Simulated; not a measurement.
# NaBiF3, r2SCAN: a self-consistent calculation at fixed positions

Program: an electronic-structure code (development build), plane waves with its own PAW datasets. The cell is a known structure type with other elements put in, at an estimated volume, with no exact symmetry. It was generated, and needn't be a real material.

## Input

Lengths are in Å, energies in eV and positions fractional. Keys for the starting density, mixing and convergence are left out.

```yaml
crystal:
  lattice:
    - [4.04956556, 0.00765274, -0.0675509]
    - [0.00765274, 4.01762978, 0.02279453]
    - [-0.0675509, 0.02279453, 3.97617986]
  atoms:
    - { symbol: Na, position: [0.497154, 0.484716, 0.494701] }
    - { symbol: Bi, position: [0.985509, 0.056333, 0.042402] }
    - { symbol: F, position: [0.543241, 0.978601, 0.015304] }
    - { symbol: F, position: [0.977666, 0.521875, 0.971591] }
    - { symbol: F, position: [0.016704, 0.011241, 0.538924] }
kpoints:
  mp_grid: { grid: [5, 5, 5], shift: [0.0, 0.5, 0.0] }
magnetization:
  spin_polarized: false
scf:
  occupations: { method: fermi_dirac }
  lower_state_search: "off"
hamiltonian:
  pseudopotentials: { kind: paw }
  xc: r2scan
basis:
  ecutwfc: 500
```

## Result

- Free energy: -16323.7587 eV per cell, -3264.7517 eV per atom (its zero depends on the PAW datasets)
- Energy extrapolated to zero smearing: -16323.7306 eV per cell
- Valence electrons: 45
- k-points at the start of the run: 63
- Spin: not polarised

Electrons near each atom are the smooth valence density's integral over a sphere (radii in Å: Na 1.40, Bi 1.40, F 0.96). The spheres may overlap, only waves up to 11 Å⁻¹ are summed, and the values aren't ionic charges.

| Atom | Electrons |
|---|---|
| Na 1 | 8.34 |
| Bi 2 | 13.88 |
| F 3 | 6.94 |
| F 4 | 6.92 |
| F 5 | 6.92 |

Long-wave Fourier components of the smooth valence density, as its integral over the cell times exp(-iG·r), in electrons:

| h k l | d, Å | Re | Im |
|---|---|---|---|
| 1 0 0 | 4.048 | 8.94 | 2.56 |
| 0 1 0 | 4.017 | 8.18 | -2.96 |
| 0 0 1 | 3.974 | 8.46 | -0.95 |
| 1 0 -1 | 2.885 | 8.41 | 2.47 |
| 1 1 0 | 2.857 | 8.32 | -1.50 |
| 1 -1 0 | 2.846 | 8.56 | 3.06 |
| 0 1 1 | 2.842 | 7.42 | -1.86 |
| 0 1 -1 | 2.809 | 8.73 | 1.73 |
| 1 0 1 | 2.789 | 8.72 | 4.30 |
| 1 -1 -1 | 2.349 | -15.1 | 4.45 |
| 1 1 -1 | 2.337 | -13.9 | 0.20 |
| 1 1 1 | 2.303 | -14.1 | -1.67 |
| 1 -1 1 | 2.280 | -12.8 | 2.62 |
| 2 0 0 | 2.024 | 21.4 | -0.91 |

This state isn't known to be the ground state.
